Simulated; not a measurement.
# Au2Sb4La2, PBE: a self-consistent calculation at fixed positions

Program: an electronic-structure code (development build), plane waves with its own PAW datasets. The cell matches entry 1510213 of the Crystallography Open Database, at 1.037 times its volume per atom.

## Input

Lengths are in Å, energies in eV and positions fractional. Keys for the starting density, mixing and convergence are left out.

```yaml
crystal:
  lattice:
    - [4.490318, 0.0, 0.0]
    - [0.0, 4.490318, 0.0]
    - [0.0, 0.0, 10.559738]
  atoms:
    - { symbol: Au, position: [0.75, 0.25, 0.0] }
    - { symbol: Au, position: [0.25, 0.75, 0.0] }
    - { symbol: Sb, position: [0.25, 0.25, 0.1694] }
    - { symbol: Sb, position: [0.75, 0.75, 0.8306] }
    - { symbol: La, position: [0.25, 0.25, 0.75315] }
    - { symbol: La, position: [0.75, 0.75, 0.24685] }
    - { symbol: Sb, position: [0.75, 0.25, 0.5] }
    - { symbol: Sb, position: [0.25, 0.75, 0.5] }
kpoints:
  mp_grid: { grid: [4, 4, 2], shift: [0.5, 0.5, 0.5] }
magnetization:
  spin_polarized: false
scf:
  occupations: { method: fermi_dirac }
  lower_state_search: "off"
hamiltonian:
  pseudopotentials: { kind: paw }
  xc: pbe
basis:
  ecutwfc: 420
```

## Result

- Free energy: -64742.9922 eV per cell, -8092.8740 eV per atom (its zero depends on the PAW datasets)
- Energy extrapolated to zero smearing: -64742.9429 eV per cell
- Valence electrons: 120
- k-points at the start of the run: 3
- Spin: not polarised

Electrons near each atom are the smooth valence density's integral over a sphere (radii in Å: Au 1.40, Sb 1.40, La 1.40). The spheres may overlap, only waves up to 11 Å⁻¹ are summed, and the values aren't ionic charges.

| Atom | Electrons |
|---|---|
| Au 1 | 17.86 |
| Au 2 | 17.86 |
| Sb 3 | 13.19 |
| Sb 4 | 13.19 |
| La 5 | 8.20 |
| La 6 | 8.20 |
| Sb 7 | 13.05 |
| Sb 8 | 13.05 |

Long-wave Fourier components of the smooth valence density, as its integral over the cell times exp(-iG·r), in electrons:

| h k l | d, Å | Re | Im |
|---|---|---|---|
| 0 0 1 | 10.560 | 22.1 | 0.00 |
| 0 0 2 | 5.280 | 28.5 | 0.00 |
| 0 1 1 | 4.132 | -7.11 | 0.00 |
| 0 1 -1 | 4.132 | 7.11 | 0.00 |
| 1 0 1 | 4.132 | -7.11 | 0.00 |
| 1 0 -1 | 4.132 | 7.11 | 0.00 |
| 0 0 3 | 3.520 | -14.0 | 0.00 |
| 0 1 2 | 3.421 | -16.2 | 0.00 |
| 0 1 -2 | 3.421 | 16.2 | 0.00 |
| 1 0 2 | 3.421 | -16.2 | 0.00 |
| 1 0 -2 | 3.421 | 16.2 | 0.00 |
| 1 1 0 | 3.175 | 16.0 | 0.00 |
| 1 -1 0 | 3.175 | -16.0 | 0.00 |
| 1 1 1 | 3.041 | -3.08 | 0.00 |

This state isn't known to be the ground state.
